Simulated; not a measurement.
# Cs2SbCuCl6, r2SCAN with spin-orbit coupling: a self-consistent calculation at fixed positions

Program: an electronic-structure code (development build), plane waves with its own PAW datasets. The cell is a crystal's, with a point defect. It was generated, and needn't be a real material.

## Input

Lengths are in Å, energies in eV and positions fractional. Keys for the starting density, mixing and convergence are left out.

```yaml
crystal:
  lattice:
    - [-0.002628, 5.24667, 5.267753]
    - [5.233281, 0.03795, 5.227174]
    - [5.281678, 5.254489, -0.010447]
  atoms:
    - { symbol: Cs, position: [0.292482, 0.235066, 0.251115] }
    - { symbol: Cs, position: [0.736592, 0.726562, 0.784067] }
    - { symbol: Sb, position: [0.038089, 0.982654, 0.008702] }
    - { symbol: Cu, position: [0.516259, 0.500079, 0.477163] }
    - { symbol: Cl, position: [0.756036, 0.224376, 0.228804] }
    - { symbol: Cl, position: [0.245105, 0.757306, 0.241924] }
    - { symbol: Cl, position: [0.252028, 0.732232, 0.765248] }
    - { symbol: Cl, position: [0.784723, 0.214936, 0.726791] }
    - { symbol: Cl, position: [0.209114, 0.275884, 0.780969] }
    - { symbol: Cl, position: [0.75099, 0.741643, 0.222526] }
kpoints:
  mp_grid: { grid: [3, 3, 3], shift: [0.0, 0.0, 0.5] }
magnetization:
  noncollinear: true
  spin_orbit: true
scf:
  occupations: { method: fermi_dirac, width: 0.0275 }
hamiltonian:
  pseudopotentials: { kind: paw_fr }
  xc: r2scan
basis:
  ecutwfc: 500
```

## Result

- Free energy: -30976.6364 eV per cell, -3097.6636 eV per atom (its zero depends on the PAW datasets)
- Energy extrapolated to zero smearing: -30976.6364 eV per cell
- Valence electrons: 94
- k-points at the start of the run: 14
- Spin: spinor wavefunctions, with every site's spin moment under 0.01 μB

Electrons near each atom are the smooth valence density's integral over a sphere (radii in Å: Cs 1.40, Sb 1.40, Cu 1.40, Cl 1.28). The spheres may overlap, only waves up to 11 Å⁻¹ are summed, and the values aren't ionic charges.

| Atom | Electrons |
|---|---|
| Cs 1 | 6.68 |
| Cs 2 | 6.68 |
| Sb 3 | 13.03 |
| Cu 4 | 18.01 |
| Cl 5 | 6.27 |
| Cl 6 | 6.33 |
| Cl 7 | 6.23 |
| Cl 8 | 6.21 |
| Cl 9 | 6.25 |
| Cl 10 | 6.23 |

Long-wave Fourier components of the smooth valence density, as its integral over the cell times exp(-iG·r), in electrons:

| h k l | d, Å | Re | Im |
|---|---|---|---|
| 0 0 1 | 6.085 | -0.43 | -3.27 |
| 1 0 0 | 6.073 | -4.29 | -0.72 |
| 1 1 1 | 6.069 | -4.96 | -2.81 |
| 0 1 0 | 6.011 | -4.79 | 1.55 |
| 0 1 1 | 5.258 | 27.7 | 2.63 |
| 1 1 0 | 5.252 | 28.5 | -3.29 |
| 1 0 1 | 5.231 | 28.1 | 0.81 |
| 1 0 -1 | 3.734 | 24.7 | -8.06 |
| 1 1 2 | 3.725 | 24.7 | -3.73 |
| 2 1 1 | 3.717 | 24.1 | -7.29 |
| 1 2 1 | 3.698 | 25.6 | -0.61 |
| 0 1 -1 | 3.696 | 24.6 | 2.84 |
| 1 -1 0 | 3.692 | 24.5 | -2.20 |
| 0 1 2 | 3.184 | -6.45 | -5.19 |

This state isn't known to be the ground state.
